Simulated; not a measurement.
# In2Be2O8, r2SCAN: a self-consistent calculation at fixed positions

Program: an electronic-structure code (development build), plane waves with its own PAW datasets. The cell is a known structure type with other elements put in, then strained and with its atoms displaced. It was generated, and needn't be a real material.

## Input

Lengths are in Å, energies in eV and positions fractional. Keys for the starting density, mixing and convergence are left out.

```yaml
crystal:
  lattice:
    - [-3.164257, 3.125492, 2.921463]
    - [3.148837, -3.046206, 2.81363]
    - [3.250097, 3.132045, -2.831187]
  atoms:
    - { symbol: In, position: [0.866834, 0.142266, 0.764199] }
    - { symbol: In, position: [0.155599, 0.893615, 0.269402] }
    - { symbol: Be, position: [0.615604, 0.353842, 0.241371] }
    - { symbol: Be, position: [0.388253, 0.627569, 0.754934] }
    - { symbol: O, position: [0.640145, 0.214357, 0.426676] }
    - { symbol: O, position: [0.186427, 0.276006, 0.567932] }
    - { symbol: O, position: [0.306285, 0.204838, 0.066229] }
    - { symbol: O, position: [0.252865, 0.657397, 0.945308] }
    - { symbol: O, position: [0.370026, 0.79117, 0.577457] }
    - { symbol: O, position: [0.782704, 0.322947, 0.082819] }
    - { symbol: O, position: [0.688875, 0.777262, 0.912087] }
    - { symbol: O, position: [0.763896, 0.69999, 0.442398] }
kpoints:
  mp_grid: { grid: [4, 4, 4], shift: [0.0, 0.5, 0.0] }
magnetization:
  spin_polarized: false
scf:
  occupations: { method: fermi_dirac }
  lower_state_search: "off"
hamiltonian:
  pseudopotentials: { kind: paw }
  xc: r2scan
basis:
  ecutwfc: 500
```

## Result

- Free energy: -15944.5460 eV per cell, -1328.7122 eV per atom (its zero depends on the PAW datasets)
- Energy extrapolated to zero smearing: -15944.3061 eV per cell
- Valence electrons: 78
- k-points at the start of the run: 32
- Spin: not polarised

Electrons near each atom are the smooth valence density's integral over a sphere (radii in Å: In 1.40, Be 1.31, O 0.95). The spheres may overlap, only waves up to 11 Å⁻¹ are summed, and the values aren't ionic charges.

| Atom | Electrons |
|---|---|
| In 1 | 11.82 |
| In 2 | 11.66 |
| Be 3 | 8.43 |
| Be 4 | 8.44 |
| O 5 | 5.77 |
| O 6 | 5.65 |
| O 7 | 5.71 |
| O 8 | 5.65 |
| O 9 | 5.73 |
| O 10 | 5.70 |
| O 11 | 5.71 |
| O 12 | 5.54 |

Long-wave Fourier components of the smooth valence density, as its integral over the cell times exp(-iG·r), in electrons:

| h k l | d, Å | Re | Im |
|---|---|---|---|
| 0 0 1 | 4.534 | -0.49 | 0.27 |
| 1 -1 0 | 4.412 | -3.08 | 2.12 |
| 1 0 0 | 4.287 | 2.80 | -0.38 |
| 1 0 -1 | 4.282 | 7.45 | -0.63 |
| 0 1 0 | 4.257 | 9.17 | -2.08 |
| 0 1 -1 | 4.168 | -5.18 | -0.26 |
| 1 -1 -1 | 3.199 | 23.3 | 0.97 |
| 1 -1 1 | 3.127 | -24.8 | 2.94 |
| 1 1 -1 | 2.867 | 1.83 | 2.50 |
| 0 1 1 | 2.581 | -0.90 | -1.68 |
| 1 0 1 | 2.569 | -3.19 | 0.41 |
| 1 0 -2 | 2.566 | -0.33 | -0.58 |
| 2 -1 -1 | 2.546 | -4.09 | -1.80 |
| 2 -1 0 | 2.529 | -2.07 | 0.57 |

This state isn't known to be the ground state.
